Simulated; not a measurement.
# Cs2S4Ag6, r2SCAN: a self-consistent calculation at fixed positions

Program: an electronic-structure code (development build), plane waves with its own PAW datasets. The cell is strained, with displaced atoms. It was generated, and needn't be a real material.

## Input

Lengths are in Å, energies in eV and positions fractional. Keys for the starting density, mixing and convergence are left out.

```yaml
crystal:
  lattice:
    - [-0.068971, 4.381729, -0.034892]
    - [8.075556, -2.319836, 0.050499]
    - [3.454844, 0.010733, -8.515649]
  atoms:
    - { symbol: Cs, position: [0.11422, 0.251989, 0.956056] }
    - { symbol: Cs, position: [0.832836, 0.720322, 0.018151] }
    - { symbol: S, position: [0.2264, 0.38311, 0.281869] }
    - { symbol: S, position: [0.830046, 0.642127, 0.676481] }
    - { symbol: Ag, position: [0.508962, 0.182281, 0.327728] }
    - { symbol: Ag, position: [0.408538, 0.810668, 0.615664] }
    - { symbol: Ag, position: [0.664934, 0.3864, 0.547706] }
    - { symbol: Ag, position: [0.232464, 0.581231, 0.427927] }
    - { symbol: Ag, position: [0.084438, 0.11462, 0.601807] }
    - { symbol: Ag, position: [0.976238, 0.876446, 0.386725] }
    - { symbol: S, position: [0.418829, 0.988265, 0.78003] }
    - { symbol: S, position: [0.479524, 0.966349, 0.223915] }
kpoints:
  mp_grid: { grid: [4, 3, 2], shift: [0.0, 0.0, 0.0] }
magnetization:
  spin_polarized: false
scf:
  occupations: { method: fermi_dirac }
  lower_state_search: "off"
hamiltonian:
  pseudopotentials: { kind: paw }
  xc: r2scan
basis:
  ecutwfc: 500
```

## Result

- Free energy: -60623.0885 eV per cell, -5051.9240 eV per atom (its zero depends on the PAW datasets)
- Energy extrapolated to zero smearing: -60623.0842 eV per cell
- Valence electrons: 156
- k-points at the start of the run: 14
- Spin: not polarised

Electrons near each atom are the smooth valence density's integral over a sphere (radii in Å: Cs 1.40, S 1.32, Ag 1.40). The spheres may overlap, only waves up to 11 Å⁻¹ are summed, and the values aren't ionic charges.

| Atom | Electrons |
|---|---|
| Cs 1 | 6.69 |
| Cs 2 | 6.71 |
| S 3 | 5.34 |
| S 4 | 5.28 |
| Ag 5 | 18.26 |
| Ag 6 | 18.14 |
| Ag 7 | 18.00 |
| Ag 8 | 18.05 |
| Ag 9 | 18.03 |
| Ag 10 | 18.10 |
| S 11 | 5.34 |
| S 12 | 5.40 |

Long-wave Fourier components of the smooth valence density, as the integral over the cell of the density times exp(-iG·r), in electrons:

| h k l | d, Å | Re | Im |
|---|---|---|---|
| 0 0 1 | 8.529 | -69.7 | -6.74 |
| 0 1 0 | 7.460 | 12.9 | 0.10 |
| 0 1 1 | 7.069 | -5.68 | -0.65 |
| 0 1 -1 | 4.799 | 6.59 | -3.24 |
| 0 1 2 | 4.492 | -18.8 | 1.28 |
| 0 0 2 | 4.264 | 17.0 | 1.34 |
| 1 -1 0 | 4.243 | -0.77 | -14.7 |
| 1 0 0 | 4.163 | -4.76 | -16.7 |
| 0 2 1 | 4.009 | -5.57 | -6.78 |
| 1 -1 -1 | 3.944 | 13.9 | 6.47 |
| 1 0 1 | 3.929 | 1.76 | 13.0 |
| 0 2 0 | 3.730 | -9.89 | 1.82 |
| 1 -1 1 | 3.668 | -2.82 | 9.71 |
| 1 0 -1 | 3.577 | 5.47 | 8.53 |

This state isn't known to be the ground state.
